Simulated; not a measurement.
# Mg6Te4, a composed functional: a self-consistent calculation at fixed positions

Program: an electronic-structure code (development build), plane waves with its own PAW datasets. The cell is a known structure type with other elements put in, at an estimated volume. It was generated, and needn't be a real material.

## Input

Lengths are in Å, energies in eV and positions fractional. Keys for the starting density, mixing and convergence are left out.

```yaml
crystal:
  lattice:
    - [6.67056, 0.0, 0.0]
    - [0.0, 6.67056, 0.0]
    - [0.0, 0.0, 6.67056]
  atoms:
    - { symbol: Mg, position: [0.0, 0.5, 0.5] }
    - { symbol: Mg, position: [0.0, 0.5, 0.0] }
    - { symbol: Mg, position: [0.5, 0.0, 0.5] }
    - { symbol: Mg, position: [0.0, 0.0, 0.5] }
    - { symbol: Mg, position: [0.5, 0.0, 0.0] }
    - { symbol: Mg, position: [0.5, 0.5, 0.0] }
    - { symbol: Te, position: [0.25, 0.25, 0.25] }
    - { symbol: Te, position: [0.25, 0.75, 0.75] }
    - { symbol: Te, position: [0.75, 0.75, 0.25] }
    - { symbol: Te, position: [0.75, 0.25, 0.75] }
kpoints:
  mp_grid: { grid: [2, 2, 2], shift: [0, 0, 0] }
magnetization:
  spin_polarized: false
scf:
  occupations: { method: gaussian, width: 0.0239 }
hamiltonian:
  pseudopotentials: { kind: paw }
  xc:
    exchange: hjs_pbesol
    correlation: pbesol
    exx: { coeff: 0.173, omega: 0.183 }
basis:
  ecutwfc: 420
```

## Result

The hybrid ran on the mesh above. Its free energy and density were then corrected to a 3×3×3 mesh, by adding the change that a PBEsol run showed between the two meshes.

- Free energy: -39168.0485 eV per cell, -3916.8049 eV per atom (its zero depends on the PAW datasets)
- Valence electrons: 124
- k-points at the start of the run: 4
- Spin: not polarised

Electrons near each atom are the smooth valence density's integral over a sphere (radii in Å: Mg 1.40, Te 1.40). The spheres may overlap, only waves up to 11 Å⁻¹ are summed, and the values aren't ionic charges.

| Atom | Electrons |
|---|---|
| Mg 1 | 8.90 |
| Mg 2 | 8.90 |
| Mg 3 | 8.90 |
| Mg 4 | 8.90 |
| Mg 5 | 8.90 |
| Mg 6 | 8.90 |
| Te 7 | 14.21 |
| Te 8 | 14.21 |
| Te 9 | 14.21 |
| Te 10 | 14.21 |

Long-wave Fourier components of the smooth valence density, as its integral over the cell times exp(-iG·r), in electrons:

| h k l | d, Å | Re | Im |
|---|---|---|---|
| 0 1 1 | 4.717 | -16.6 | 0.00 |
| 0 1 -1 | 4.717 | -16.6 | 0.00 |
| 1 0 1 | 4.717 | -16.6 | 0.00 |
| 1 0 -1 | 4.717 | -16.6 | 0.00 |
| 1 1 0 | 4.717 | -16.6 | 0.00 |
| 1 -1 0 | 4.717 | -16.6 | 0.00 |
| 1 1 1 | 3.851 | 0.00 | 45.3 |
| 1 1 -1 | 3.851 | 0.00 | -45.3 |
| 1 -1 1 | 3.851 | 0.00 | -45.3 |
| 1 -1 -1 | 3.851 | 0.00 | 45.3 |
| 0 0 2 | 3.335 | 3.21 | 0.00 |
| 0 2 0 | 3.335 | 3.21 | 0.00 |
| 2 0 0 | 3.335 | 3.21 | 0.00 |
| 1 1 2 | 2.723 | -13.4 | 0.00 |

This state isn't known to be the ground state.
